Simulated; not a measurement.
# Sn2Rh2Co2, PBE: a self-consistent calculation at fixed positions

Program: an electronic-structure code (development build), plane waves with its own PAW datasets. The cell is a known structure type with other elements put in, at an estimated volume. It was generated, and needn't be a real material.

## Input

Lengths are in Å, energies in eV and positions fractional. Keys for the starting density, mixing and convergence are left out.

```yaml
crystal:
  lattice:
    - [2.0697, 3.584822, 0.0]
    - [-2.0697, 3.584822, 0.0]
    - [0.0, 0.0, 5.232524]
  atoms:
    - { symbol: Sn, position: [0.3333, 0.3334, 0.25] }
    - { symbol: Sn, position: [0.6666, 0.6667, 0.75] }
    - { symbol: Rh, position: [0.3333, 0.3334, 0.75] }
    - { symbol: Rh, position: [0.6666, 0.6667, 0.25] }
    - { symbol: Co, position: [0.0, 0.0, 0.0] }
    - { symbol: Co, position: [0.0, 0.0, 0.5] }
kpoints:
  mp_grid: { grid: [5, 5, 4], shift: [0.0, 0.0, 0.0] }
magnetization:
  spin_polarized: false
scf:
  occupations: { method: methfessel_paxton, width: 0.022 }
  lower_state_search: "off"
hamiltonian:
  pseudopotentials: { kind: paw }
  xc: pbe
basis:
  ecutwfc: 420
```

## Result

- Free energy: -35104.5828 eV per cell, -5850.7638 eV per atom (its zero depends on the PAW datasets)
- Energy extrapolated to zero smearing: -35104.5826 eV per cell
- Valence electrons: 96
- k-points at the start of the run: 27
- Spin: not polarised

Electrons near each atom are the smooth valence density's integral over a sphere (radii in Å: Sn 1.40, Rh 1.40, Co 1.39). The spheres may overlap, only waves up to 11 Å⁻¹ are summed, and the values aren't ionic charges.

| Atom | Electrons |
|---|---|
| Sn 1 | 13.03 |
| Sn 2 | 13.03 |
| Rh 3 | 16.97 |
| Rh 4 | 16.97 |
| Co 5 | 17.00 |
| Co 6 | 17.00 |

Long-wave Fourier components of the smooth valence density, as its integral over the cell times exp(-iG·r), in electrons:

| h k l | d, Å | Re | Im |
|---|---|---|---|
| 0 1 0 | 3.585 | 5.81 | 0.01 |
| 1 0 0 | 3.585 | 5.81 | -0.01 |
| 1 1 0 | 3.585 | 5.82 | 0.00 |
| 0 1 1 | 2.957 | 4.46 | 0.00 |
| 0 1 -1 | 2.957 | -4.46 | 0.00 |
| 1 0 1 | 2.957 | 4.46 | 0.00 |
| 1 0 -1 | 2.957 | -4.46 | 0.00 |
| 1 1 1 | 2.957 | -4.46 | 0.00 |
| 1 1 -1 | 2.957 | 4.46 | 0.00 |
| 0 0 2 | 2.616 | -10.0 | 0.00 |
| 0 1 2 | 2.113 | 32.9 | 0.00 |
| 0 1 -2 | 2.113 | 32.9 | 0.00 |
| 1 0 2 | 2.113 | 32.9 | 0.00 |
| 1 0 -2 | 2.113 | 32.9 | 0.00 |

This state isn't known to be the ground state.
